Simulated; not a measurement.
# CsCdCl3, BLYP: a self-consistent calculation at fixed positions

Program: an electronic-structure code (development build), plane waves with its own PAW datasets. The cell matches entry 1010123 of the Crystallography Open Database, at 1.045 times its volume per atom.

## Input

Lengths are in Å, energies in eV and positions fractional. Keys for the starting density, mixing and convergence are left out.

```yaml
crystal:
  lattice:
    - [5.276456, 0.0, 0.0]
    - [0.0, 5.276456, 0.0]
    - [0.0, 0.0, 5.276456]
  atoms:
    - { symbol: Cs, position: [0.0, 0.0, 0.0] }
    - { symbol: Cd, position: [0.5, 0.5, 0.5] }
    - { symbol: Cl, position: [0.0, 0.5, 0.5] }
    - { symbol: Cl, position: [0.5, 0.0, 0.5] }
    - { symbol: Cl, position: [0.5, 0.5, 0.0] }
kpoints:
  mp_grid: { grid: [4, 4, 4], shift: [0.0, 0.0, 0.0] }
magnetization:
  spin_polarized: false
scf:
  occupations: { method: fermi_dirac }
  lower_state_search: "off"
hamiltonian:
  pseudopotentials: { kind: paw }
  xc: blyp
basis:
  ecutwfc: 420
```

## Result

- Free energy: -17220.7010 eV per cell, -3444.1402 eV per atom (its zero depends on the PAW datasets)
- Energy extrapolated to zero smearing: -17220.7010 eV per cell
- Valence electrons: 50
- k-points at the start of the run: 10
- Spin: not polarised

Electrons near each atom are the smooth valence density's integral over a sphere (radii in Å: Cs 1.40, Cd 1.40, Cl 1.28). The spheres may overlap, only waves up to 11 Å⁻¹ are summed, and the values aren't ionic charges.

| Atom | Electrons |
|---|---|
| Cs 1 | 6.67 |
| Cd 2 | 18.56 |
| Cl 3 | 6.23 |
| Cl 4 | 6.23 |
| Cl 5 | 6.23 |

Long-wave Fourier components of the smooth valence density, as its integral over the cell times exp(-iG·r), in electrons:

| h k l | d, Å | Re | Im |
|---|---|---|---|
| 0 0 1 | 5.277 | -16.8 | 0.00 |
| 0 1 0 | 5.277 | -16.8 | 0.00 |
| 1 0 0 | 5.277 | -16.8 | 0.00 |
| 0 1 1 | 3.731 | 14.8 | 0.00 |
| 0 1 -1 | 3.731 | 14.8 | 0.00 |
| 1 0 1 | 3.731 | 14.8 | 0.00 |
| 1 0 -1 | 3.731 | 14.8 | 0.00 |
| 1 1 0 | 3.731 | 14.8 | 0.00 |
| 1 -1 0 | 3.731 | 14.8 | 0.00 |
| 1 1 1 | 3.046 | 0.39 | 0.00 |
| 1 1 -1 | 3.046 | 0.39 | 0.00 |
| 1 -1 1 | 3.046 | 0.39 | 0.00 |
| 1 -1 -1 | 3.046 | 0.39 | 0.00 |
| 0 0 2 | 2.638 | 23.0 | 0.00 |

This state isn't known to be the ground state.
